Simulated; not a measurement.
# Sc2P2, r2SCAN: a self-consistent calculation at fixed positions

Program: an electronic-structure code (development build), plane waves with its own PAW datasets. The cell is a known structure type with other elements put in, then strained and with its atoms displaced. It was generated, and needn't be a real material.

## Input

Lengths are in Å, energies in eV and positions fractional. Keys for the starting density, mixing and convergence are left out.

```yaml
crystal:
  lattice:
    - [1.707249, 2.928683, -0.00929]
    - [-1.627434, 2.882602, -0.020371]
    - [0.021673, -0.033496, 6.479503]
  atoms:
    - { symbol: Sc, position: [0.013053, 0.922789, 0.997711] }
    - { symbol: Sc, position: [0.04255, 0.91839, 0.506459] }
    - { symbol: P, position: [0.311482, 0.339328, 0.23578] }
    - { symbol: P, position: [0.635746, 0.680708, 0.73947] }
kpoints:
  mp_grid: { grid: [6, 6, 3], shift: [0.5, 0.0, 0.0] }
magnetization:
  spin_polarized: false
scf:
  occupations: { method: fermi_dirac }
  lower_state_search: "off"
hamiltonian:
  pseudopotentials: { kind: paw }
  xc: r2scan
basis:
  ecutwfc: 500
```

## Result

- Free energy: -5803.8105 eV per cell, -1450.9526 eV per atom (its zero depends on the PAW datasets)
- Energy extrapolated to zero smearing: -5803.8024 eV per cell
- Valence electrons: 32
- k-points at the start of the run: 54
- Spin: not polarised

Electrons near each atom are the smooth valence density's integral over a sphere (radii in Å: Sc 1.40, P 1.39). The spheres may overlap, only waves up to 11 Å⁻¹ are summed, and the values aren't ionic charges.

| Atom | Electrons |
|---|---|
| Sc 1 | 10.07 |
| Sc 2 | 10.05 |
| P 3 | 4.98 |
| P 4 | 5.04 |

Long-wave Fourier components of the smooth valence density, as the integral over the cell of the density times exp(-iG·r), in electrons:

| h k l | d, Å | Re | Im |
|---|---|---|---|
| 0 0 1 | 6.479 | 0.11 | 0.53 |
| 0 0 2 | 3.240 | 9.07 | -1.08 |
| 1 0 0 | 2.926 | 10.5 | -2.50 |
| 1 1 0 | 2.905 | 10.0 | 3.79 |
| 0 1 0 | 2.858 | 9.15 | 6.05 |
| 1 0 1 | 2.668 | -2.08 | 0.72 |
| 1 0 -1 | 2.666 | 2.52 | 0.97 |
| 1 1 -1 | 2.661 | -2.67 | 0.52 |
| 1 1 1 | 2.640 | 1.97 | 1.57 |
| 0 1 -1 | 2.625 | 2.54 | -0.81 |
| 0 1 1 | 2.604 | -2.40 | 0.15 |
| 1 1 -2 | 2.174 | 9.09 | 3.08 |
| 1 0 2 | 2.172 | 9.32 | -1.54 |
| 1 0 -2 | 2.171 | 9.59 | -1.33 |

This state isn't known to be the ground state.
